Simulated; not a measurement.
# KF6RhRb2, PBE: a self-consistent calculation at fixed positions

Program: an electronic-structure code (development build), plane waves with its own PAW datasets. The cell matches entry 1539954 of the Crystallography Open Database, at 1.018 times its volume per atom.

## Input

Lengths are in Å, energies in eV and positions fractional. Keys for the starting density, mixing and convergence are left out.

```yaml
crystal:
  lattice:
    - [0.0, 4.463977, 4.463977]
    - [4.463977, 0.0, 4.463977]
    - [4.463977, 4.463977, 0.0]
  atoms:
    - { symbol: K, position: [0.5, 0.5, 0.5] }
    - { symbol: F, position: [0.776, 0.224, 0.224] }
    - { symbol: F, position: [0.224, 0.776, 0.224] }
    - { symbol: F, position: [0.224, 0.776, 0.776] }
    - { symbol: F, position: [0.776, 0.224, 0.776] }
    - { symbol: F, position: [0.224, 0.224, 0.776] }
    - { symbol: F, position: [0.776, 0.776, 0.224] }
    - { symbol: Rh, position: [0.0, 0.0, 0.0] }
    - { symbol: Rb, position: [0.25, 0.25, 0.25] }
    - { symbol: Rb, position: [0.75, 0.75, 0.75] }
kpoints:
  mp_grid: { grid: [4, 4, 4], shift: [0.0, 0.0, 0.0] }
magnetization:
  spin_polarized: false
scf:
  occupations: { method: fermi_dirac }
  lower_state_search: "off"
hamiltonian:
  pseudopotentials: { kind: paw }
  xc: pbe
basis:
  ecutwfc: 420
```

## Result

- Free energy: -19332.5998 eV per cell, -1933.2600 eV per atom (its zero depends on the PAW datasets)
- Energy extrapolated to zero smearing: -19332.5998 eV per cell
- Valence electrons: 86
- k-points at the start of the run: 8
- Spin: not polarised

Electrons near each atom are the smooth valence density's integral over a sphere (radii in Å: K 1.40, F 0.96, Rh 1.40, Rb 1.40). The spheres may overlap, only waves up to 11 Å⁻¹ are summed, and the values aren't ionic charges.

| Atom | Electrons |
|---|---|
| K 1 | 7.96 |
| F 2 | 6.70 |
| F 3 | 6.70 |
| F 4 | 6.70 |
| F 5 | 6.70 |
| F 6 | 6.70 |
| F 7 | 6.70 |
| Rh 8 | 16.56 |
| Rb 9 | 7.43 |
| Rb 10 | 7.43 |

Long-wave Fourier components of the smooth valence density, as its integral over the cell times exp(-iG·r), in electrons:

| h k l | d, Å | Re | Im |
|---|---|---|---|
| 0 0 1 | 5.155 | 13.4 | 0.00 |
| 0 1 0 | 5.155 | 13.4 | 0.00 |
| 1 0 0 | 5.155 | 13.4 | 0.00 |
| 1 1 1 | 5.155 | 13.4 | 0.00 |
| 0 1 1 | 4.464 | 21.3 | 0.00 |
| 1 0 1 | 4.464 | 21.3 | 0.00 |
| 1 1 0 | 4.464 | 21.3 | 0.00 |
| 0 1 -1 | 3.156 | 15.0 | 0.00 |
| 1 0 -1 | 3.156 | 15.0 | 0.00 |
| 1 1 2 | 3.156 | 15.0 | 0.00 |
| 1 -1 0 | 3.156 | 15.0 | 0.00 |
| 1 2 1 | 3.156 | 15.0 | 0.00 |
| 2 1 1 | 3.156 | 15.0 | 0.00 |
| 0 1 2 | 2.692 | 3.51 | 0.00 |

This state isn't known to be the ground state.
